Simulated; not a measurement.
# SnLa3, r2SCAN: a self-consistent calculation at fixed positions

Program: an electronic-structure code (development build), plane waves with its own PAW datasets. The cell matches entry 1523787 of the Crystallography Open Database, at 0.996 times its volume per atom.

## Input

Lengths are in Å, energies in eV and positions fractional. Keys for the starting density, mixing and convergence are left out.

```yaml
crystal:
  lattice:
    - [5.118792, 0.0, 0.0]
    - [0.0, 5.118792, 0.0]
    - [0.0, 0.0, 5.118792]
  atoms:
    - { symbol: Sn, position: [0.0, 0.0, 0.0] }
    - { symbol: La, position: [0.0, 0.5, 0.5] }
    - { symbol: La, position: [0.5, 0.0, 0.5] }
    - { symbol: La, position: [0.5, 0.5, 0.0] }
kpoints:
  mp_grid: { grid: [4, 4, 4], shift: [0.5, 0.5, 0.5] }
magnetization:
  spin_polarized: false
scf:
  occupations: { method: fermi_dirac, width: 0.0189 }
  lower_state_search: "off"
hamiltonian:
  pseudopotentials: { kind: paw }
  xc: r2scan
basis:
  ecutwfc: 500
```

## Result

- Free energy: -24834.8788 eV per cell, -6208.7197 eV per atom (its zero depends on the PAW datasets)
- Energy extrapolated to zero smearing: -24834.8700 eV per cell
- Valence electrons: 47
- k-points at the start of the run: 4
- Spin: not polarised

Electrons near each atom are the smooth valence density's integral over a sphere (radii in Å: Sn 1.40, La 1.40). The spheres may overlap, only waves up to 11 Å⁻¹ are summed, and the values aren't ionic charges.

| Atom | Electrons |
|---|---|
| Sn 1 | 12.25 |
| La 2 | 8.26 |
| La 3 | 8.26 |
| La 4 | 8.26 |

Long-wave Fourier components of the smooth valence density, as its integral over the cell times exp(-iG·r), in electrons:

| h k l | d, Å | Re | Im |
|---|---|---|---|
| 0 0 1 | 5.119 | 3.95 | 0.00 |
| 0 1 0 | 5.119 | 3.95 | 0.00 |
| 1 0 0 | 5.119 | 3.95 | 0.00 |
| 0 1 1 | 3.619 | 4.35 | 0.00 |
| 0 1 -1 | 3.619 | 4.35 | 0.00 |
| 1 0 1 | 3.619 | 4.35 | 0.00 |
| 1 0 -1 | 3.619 | 4.35 | 0.00 |
| 1 1 0 | 3.619 | 4.35 | 0.00 |
| 1 -1 0 | 3.619 | 4.35 | 0.00 |
| 1 1 1 | 2.955 | 19.5 | 0.00 |
| 1 1 -1 | 2.955 | 19.5 | 0.00 |
| 1 -1 1 | 2.955 | 19.5 | 0.00 |
| 1 -1 -1 | 2.955 | 19.5 | 0.00 |
| 0 0 2 | 2.559 | 15.6 | 0.00 |

This state isn't known to be the ground state.
